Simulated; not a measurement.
# K6Pd2S4, BLYP: a self-consistent calculation at fixed positions

Program: an electronic-structure code (development build), plane waves with its own PAW datasets. The cell is a known structure type with other elements put in, then strained and with its atoms displaced. It was generated, and needn't be a real material.

## Input

Lengths are in Å, energies in eV and positions fractional. Keys for the starting density, mixing and convergence are left out.

```yaml
crystal:
  lattice:
    - [4.200092, 2.509852, 5.534661]
    - [-4.331281, 2.479526, 5.644434]
    - [-0.091857, -4.878872, 5.542444]
  atoms:
    - { symbol: K, position: [0.959663, 0.539618, 0.25402] }
    - { symbol: K, position: [0.246047, 0.963079, 0.542387] }
    - { symbol: K, position: [0.537262, 0.251748, 0.957787] }
    - { symbol: K, position: [0.033765, 0.456599, 0.752071] }
    - { symbol: K, position: [0.753031, 0.040879, 0.461681] }
    - { symbol: K, position: [0.457881, 0.752067, 0.039488] }
    - { symbol: Pd, position: [0.998632, 0.993123, 0.003762] }
    - { symbol: Pd, position: [0.499966, 0.503405, 0.492642] }
    - { symbol: S, position: [0.131759, 0.13296, 0.128779] }
    - { symbol: S, position: [0.371196, 0.36753, 0.366748] }
    - { symbol: S, position: [0.864031, 0.872643, 0.866199] }
    - { symbol: S, position: [0.638449, 0.634795, 0.631086] }
kpoints:
  mp_grid: { grid: [3, 3, 3], shift: [0.0, 0.5, 0.0] }
magnetization:
  spin_polarized: false
scf:
  occupations: { method: fermi_dirac }
  lower_state_search: "off"
hamiltonian:
  pseudopotentials: { kind: paw }
  xc: blyp
basis:
  ecutwfc: 420
```

## Result

- Free energy: -26873.5839 eV per cell, -2239.4653 eV per atom (its zero depends on the PAW datasets)
- Energy extrapolated to zero smearing: -26873.3773 eV per cell
- Valence electrons: 114
- k-points at the start of the run: 14
- Spin: not polarised

Electrons near each atom are the smooth valence density's integral over a sphere (radii in Å: K 1.40, Pd 1.40, S 1.32). The spheres may overlap, only waves up to 11 Å⁻¹ are summed, and the values aren't ionic charges.

| Atom | Electrons |
|---|---|
| K 1 | 7.87 |
| K 2 | 7.86 |
| K 3 | 7.86 |
| K 4 | 7.87 |
| K 5 | 7.87 |
| K 6 | 7.87 |
| Pd 7 | 17.51 |
| Pd 8 | 17.47 |
| S 9 | 5.42 |
| S 10 | 5.45 |
| S 11 | 5.44 |
| S 12 | 5.38 |

Long-wave Fourier components of the smooth valence density, as its integral over the cell times exp(-iG·r), in electrons:

| h k l | d, Å | Re | Im |
|---|---|---|---|
| 0 1 0 | 6.809 | 0.23 | 0.64 |
| 1 0 0 | 6.731 | 0.38 | 0.54 |
| 0 0 1 | 6.713 | -0.06 | -0.77 |
| 0 1 1 | 5.588 | 22.9 | 1.01 |
| 1 1 1 | 5.572 | 0.34 | -0.28 |
| 1 1 0 | 5.566 | 22.4 | 0.02 |
| 1 0 1 | 5.445 | 21.5 | 0.09 |
| 1 0 -1 | 4.272 | 27.6 | -0.79 |
| 1 -1 0 | 4.264 | 28.0 | -0.35 |
| 0 1 -1 | 4.245 | 27.5 | -0.45 |
| 1 2 1 | 3.680 | 17.9 | 1.35 |
| 1 -1 -1 | 3.628 | -0.29 | 0.43 |
| 1 1 2 | 3.615 | 18.4 | 0.96 |
| 2 1 1 | 3.615 | 19.2 | 0.70 |

This state isn't known to be the ground state.
